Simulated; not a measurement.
# Si2Mo2PrC, r2SCAN +U: a self-consistent calculation at fixed positions

Program: an electronic-structure code (development build), plane waves with its own PAW datasets. The cell is strained, with displaced atoms. It was generated, and needn't be a real material.

## Input

Lengths are in Å, energies in eV and positions fractional. Keys for the starting density, mixing and convergence are left out.

```yaml
crystal:
  lattice:
    - [4.317425, -0.05611, 0.143598]
    - [-0.05611, 3.884023, 0.00117]
    - [0.184334, 0.001502, 5.489151]
  atoms:
    - { symbol: Si, position: [0.472772, 0.490787, 0.250312] }
    - { symbol: Si, position: [0.468719, 0.499289, 0.726835] }
    - { symbol: Mo, position: [0.997615, 0.522283, 0.992864] }
    - { symbol: Mo, position: [0.493476, 0.991195, 0.986497] }
    - { symbol: Pr, position: [0.998311, 0.964877, 0.502955] }
    - { symbol: C, position: [0.992512, 0.009294, 0.00654] }
kpoints:
  mp_grid: { grid: [4, 5, 4], shift: [0.5, 0.5, 0.5] }
magnetization:
  spin_polarized: true
scf:
  occupations: { method: fermi_dirac }
hamiltonian:
  pseudopotentials: { kind: paw }
  xc: r2scan
  hubbard:
    projectors: all-electron-ortho-atomic
    sites: [{ species: Pr, l: f, u_eff: 5.32 }]
basis:
  ecutwfc: 500
```

## Result

- Free energy: -18414.7228 eV per cell, -3069.1205 eV per atom (its zero depends on the PAW datasets)
- Energy extrapolated to zero smearing: -18414.6797 eV per cell
- Valence electrons: 53
- k-points at the start of the run: 40
- Spin: collinear
- Total spin moment of the cell: about 2.0 μB

Electrons near each atom are the smooth valence density's integral over a sphere (radii in Å: Si 1.40, Mo 1.40, Pr 1.40, C 1.06). The spheres may overlap, only waves up to 11 Å⁻¹ are summed, and the values aren't ionic charges. The spin moments are the program's own, from other spheres that don't overlap.

| Atom | Electrons | Spin moment, μB |
|---|---|---|
| Si 1 | 3.80 | -0.01 |
| Si 2 | 3.85 | -0.01 |
| Mo 3 | 13.43 | -0.03 |
| Mo 4 | 13.26 | -0.01 |
| Pr 5 | 10.45 | 1.98 |
| C 6 | 4.18 | 0.00 |

Eigenvalues of the Hubbard occupation matrices (spin up; spin down):

- Pr 5 4f: 0.01 0.01 0.01 0.01 0.02 0.99 0.99; 0.00 0.00 0.01 0.01 0.01 0.01 0.01

Long-wave Fourier components of the smooth valence density, as its integral over the cell times exp(-iG·r), in electrons:

| h k l | d, Å | Re | Im |
|---|---|---|---|
| 0 0 1 | 5.480 | 16.3 | 1.52 |
| 1 0 0 | 4.309 | 7.05 | -0.88 |
| 0 1 0 | 3.883 | 6.57 | 3.30 |
| 1 0 1 | 3.503 | -3.80 | -0.46 |
| 1 0 -1 | 3.282 | -3.57 | 0.18 |
| 0 1 1 | 3.171 | -3.37 | 0.49 |
| 0 1 -1 | 3.165 | -2.98 | -0.20 |
| 1 -1 0 | 2.925 | -5.47 | -1.59 |
| 1 1 0 | 2.846 | -5.50 | 1.80 |
| 0 0 2 | 2.740 | 19.2 | 1.21 |
| 1 -1 1 | 2.629 | -15.6 | -0.68 |
| 1 1 1 | 2.574 | -15.1 | -1.66 |
| 1 -1 -1 | 2.534 | -14.7 | 0.99 |
| 1 1 -1 | 2.480 | -14.2 | 0.04 |

This state isn't known to be the ground state. An open f shell has many self-consistent states, and a run often ends in a higher one.
